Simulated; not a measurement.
# Cr2N2O6, a composed functional: a self-consistent calculation at fixed positions

Program: an electronic-structure code (development build), plane waves with its own PAW datasets. The cell is a known structure type with other elements put in, at an estimated volume. It was generated, and needn't be a real material.

## Input

Lengths are in Å, energies in eV and positions fractional. Keys for the starting density, mixing and convergence are left out.

```yaml
crystal:
  lattice:
    - [2.35504532, 4.07905362, 0.0]
    - [-2.35504532, 4.07905362, 0.0]
    - [-2.35504532, 1.35968091, 5.14053639]
  atoms:
    - { symbol: Cr, position: [0.0, 0.0, 0.0] }
    - { symbol: Cr, position: [0.5, 0.0, 0.5] }
    - { symbol: "N", position: [0.25, 0.5, 0.75] }
    - { symbol: "N", position: [0.75, 0.5, 0.25] }
    - { symbol: O, position: [0.5241, 0.2259, 0.75] }
    - { symbol: O, position: [0.25, 0.7741, 0.75] }
    - { symbol: O, position: [0.9759, 0.5, 0.75] }
    - { symbol: O, position: [0.4759, 0.7741, 0.25] }
    - { symbol: O, position: [0.75, 0.2259, 0.25] }
    - { symbol: O, position: [0.0241, 0.5, 0.25] }
kpoints:
  mp_grid: { grid: [5, 5, 4], shift: [0.0, 0.5, 0.0] }
magnetization:
  spin_polarized: false
scf:
  occupations: { method: fermi_dirac }
  lower_state_search: "off"
hamiltonian:
  pseudopotentials: { kind: paw }
  xc: { exchange: pbe, correlation: pbe }
basis:
  ecutwfc: 420
```

## Result

- Free energy: -10914.1952 eV per cell, -1091.4195 eV per atom (its zero depends on the PAW datasets)
- Energy extrapolated to zero smearing: -10913.9967 eV per cell
- Valence electrons: 74
- k-points at the start of the run: 33
- Spin: not polarised

Electrons near each atom are the smooth valence density's integral over a sphere (radii in Å: Cr 1.40, N 1.02, O 0.95). The spheres may overlap, only waves up to 11 Å⁻¹ are summed, and the values aren't ionic charges.

| Atom | Electrons |
|---|---|
| Cr 1 | 13.27 |
| Cr 2 | 13.27 |
| N 3 | 6.46 |
| N 4 | 6.46 |
| O 5 | 5.95 |
| O 6 | 5.95 |
| O 7 | 5.95 |
| O 8 | 5.95 |
| O 9 | 5.95 |
| O 10 | 5.95 |

Long-wave Fourier components of the smooth valence density, as its integral over the cell times exp(-iG·r), in electrons:

| h k l | d, Å | Re | Im |
|---|---|---|---|
| 0 1 0 | 3.606 | 7.15 | 0.00 |
| 1 0 -1 | 3.606 | 7.15 | 0.00 |
| 1 1 1 | 3.606 | 7.15 | 0.00 |
| 1 1 -1 | 2.802 | 29.3 | 0.00 |
| 0 1 2 | 2.802 | 29.3 | 0.00 |
| 1 0 1 | 2.802 | 29.3 | 0.00 |
| 0 0 2 | 2.570 | -11.5 | 0.00 |
| 1 2 1 | 2.355 | 11.2 | 0.00 |
| 1 -1 -1 | 2.355 | 11.2 | 0.00 |
| 2 1 0 | 2.355 | 11.2 | 0.00 |
| 1 2 0 | 2.141 | 14.9 | 0.00 |
| 2 1 -1 | 2.141 | -14.9 | 0.00 |
| 1 2 2 | 2.141 | -14.9 | 0.00 |
| 1 -1 0 | 2.141 | -14.9 | 0.00 |

This state isn't known to be the ground state.
